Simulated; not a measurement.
# F6CdSnCl4Be2, PBE: a self-consistent calculation at fixed positions

Program: an electronic-structure code (development build), plane waves with its own PAW datasets. The cell is a stack of two films. It was generated, and needn't be a real material.

## Input

Lengths are in Å, energies in eV and positions fractional. Keys for the starting density, mixing and convergence are left out.

```yaml
crystal:
  lattice:
    - [5.47259, 0.003688, 0.049894]
    - [-2.564674, -5.030526, -0.07897]
    - [0.091657, 0.108902, 9.988095]
  atoms:
    - { symbol: F, position: [0.051954, 0.817768, 0.376718] }
    - { symbol: F, position: [0.936271, 0.665344, 0.114071] }
    - { symbol: F, position: [0.001561, 0.237055, 0.267076] }
    - { symbol: F, position: [0.443489, 0.097956, 0.211117] }
    - { symbol: F, position: [0.357953, 0.616598, 0.055364] }
    - { symbol: F, position: [0.552744, 0.646654, 0.292752] }
    - { symbol: Cd, position: [0.141884, 0.165233, 0.077377] }
    - { symbol: Sn, position: [0.813471, 0.475929, 0.299544] }
    - { symbol: Cl, position: [0.82336, 0.134397, 0.769553] }
    - { symbol: Cl, position: [0.226684, 0.796358, 0.655809] }
    - { symbol: Cl, position: [0.548012, 0.58397, 0.90499] }
    - { symbol: Cl, position: [0.508605, 0.349656, 0.539229] }
    - { symbol: Be, position: [0.566857, 0.01791, 0.615348] }
    - { symbol: Be, position: [0.474208, 0.835741, 0.829445] }
kpoints:
  mp_grid: { grid: [4, 4, 2], shift: [0.0, 0.5, 0.0] }
magnetization:
  spin_polarized: false
scf:
  occupations: { method: gaussian, width: 0.2209 }
  lower_state_search: "off"
hamiltonian:
  pseudopotentials: { kind: paw }
  xc: pbe
basis:
  ecutwfc: 420
```

## Result

- Free energy: -23633.5077 eV per cell, -1688.1077 eV per atom (its zero depends on the PAW datasets)
- Energy extrapolated to zero smearing: -23633.4904 eV per cell
- Valence electrons: 108
- k-points at the start of the run: 16
- Spin: not polarised

Electrons near each atom are the smooth valence density's integral over a sphere (radii in Å: F 0.96, Cd 1.40, Sn 1.40, Cl 1.28, Be 1.31). The spheres may overlap, only waves up to 11 Å⁻¹ are summed, and the values aren't ionic charges.

| Atom | Electrons |
|---|---|
| F 1 | 6.70 |
| F 2 | 6.66 |
| F 3 | 6.68 |
| F 4 | 6.61 |
| F 5 | 6.67 |
| F 6 | 6.65 |
| Cd 7 | 18.47 |
| Sn 8 | 12.32 |
| Cl 9 | 6.31 |
| Cl 10 | 6.36 |
| Cl 11 | 6.44 |
| Cl 12 | 6.17 |
| Be 13 | 2.61 |
| Be 14 | 2.51 |

Long-wave Fourier components of the smooth valence density, as its integral over the cell times exp(-iG·r), in electrons:

| h k l | d, Å | Re | Im |
|---|---|---|---|
| 0 0 1 | 9.985 | 14.4 | -33.4 |
| 0 1 0 | 5.028 | -6.88 | -4.87 |
| 0 0 2 | 4.992 | -12.2 | -11.4 |
| 1 0 0 | 4.874 | 7.28 | -6.29 |
| 1 -1 0 | 4.738 | 12.4 | -7.94 |
| 0 1 -1 | 4.531 | 7.45 | -14.2 |
| 0 1 1 | 4.452 | -2.88 | 2.24 |
| 1 0 1 | 4.391 | 4.60 | -24.7 |
| 1 0 -1 | 4.369 | 4.74 | 0.18 |
| 1 -1 1 | 4.325 | 3.80 | 6.94 |
| 1 -1 -1 | 4.237 | 27.7 | 22.0 |
| 0 1 -2 | 3.582 | 9.14 | 11.7 |
| 0 1 2 | 3.504 | -10.9 | -8.82 |
| 1 0 2 | 3.499 | -22.7 | -21.4 |

This state isn't known to be the ground state.
